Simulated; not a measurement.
# Se, r2SCAN: a self-consistent calculation at fixed positions

Program: an electronic-structure code (development build), plane waves with its own PAW datasets. The system is an isolated atom, molecule or cluster in a periodic box.

## Input

Lengths are in Å, energies in eV and positions fractional. Keys for the starting density, mixing and convergence are left out.

```yaml
crystal:
  lattice:
    - [9.39974, 0.0, 0.0]
    - [0.0, 11.521102, 0.0]
    - [0.0, 0.0, 9.543728]
  atoms:
    - { symbol: Se, position: [0.011195, 0.500791, 0.702779] }
kpoints:
  mp_grid: { grid: [1, 1, 1], shift: [0.0, 0.0, 0.0] }
magnetization:
  spin_polarized: false
scf:
  occupations: { method: methfessel_paxton, width: 0.1215 }
  lower_state_search: "off"
hamiltonian:
  pseudopotentials: { kind: paw }
  xc: r2scan
basis:
  ecutwfc: 500
```

## Result

- Free energy: -5474.3371 eV per cell, -5474.3371 eV per atom (its zero depends on the PAW datasets)
- Energy extrapolated to zero smearing: -5474.3144 eV per cell
- Valence electrons: 16
- k-points at the start of the run: 1
- Spin: not polarised

Electrons near each atom are the smooth valence density's integral over a sphere (radii in Å: Se 1.40). The spheres may overlap, only waves up to 11 Å⁻¹ are summed, and the values aren't ionic charges.

| Atom | Electrons |
|---|---|
| Se 1 | 14.46 |

Long-wave Fourier components of the smooth valence density, as its integral over the cell times exp(-iG·r), in electrons:

| h k l | d, Å | Re | Im |
|---|---|---|---|
| 0 1 0 | 11.521 | -15.5 | 0.08 |
| 0 0 1 | 9.544 | -4.46 | 14.6 |
| 1 0 0 | 9.400 | 15.2 | -1.07 |
| 0 1 1 | 7.350 | 4.25 | -14.2 |
| 0 1 -1 | 7.350 | 4.39 | 14.1 |
| 1 1 0 | 7.283 | -14.7 | 1.11 |
| 1 -1 0 | 7.283 | -14.7 | 0.96 |
| 1 0 1 | 6.697 | -3.27 | 14.2 |
| 1 0 -1 | 6.697 | -5.22 | -13.6 |
| 1 1 1 | 5.790 | 3.10 | -13.8 |
| 1 1 -1 | 5.790 | 5.13 | 13.2 |
| 1 -1 1 | 5.790 | 3.24 | -13.7 |
| 1 -1 -1 | 5.790 | 5.00 | 13.2 |
| 0 2 0 | 5.761 | 14.1 | -0.14 |

This state isn't known to be the ground state.
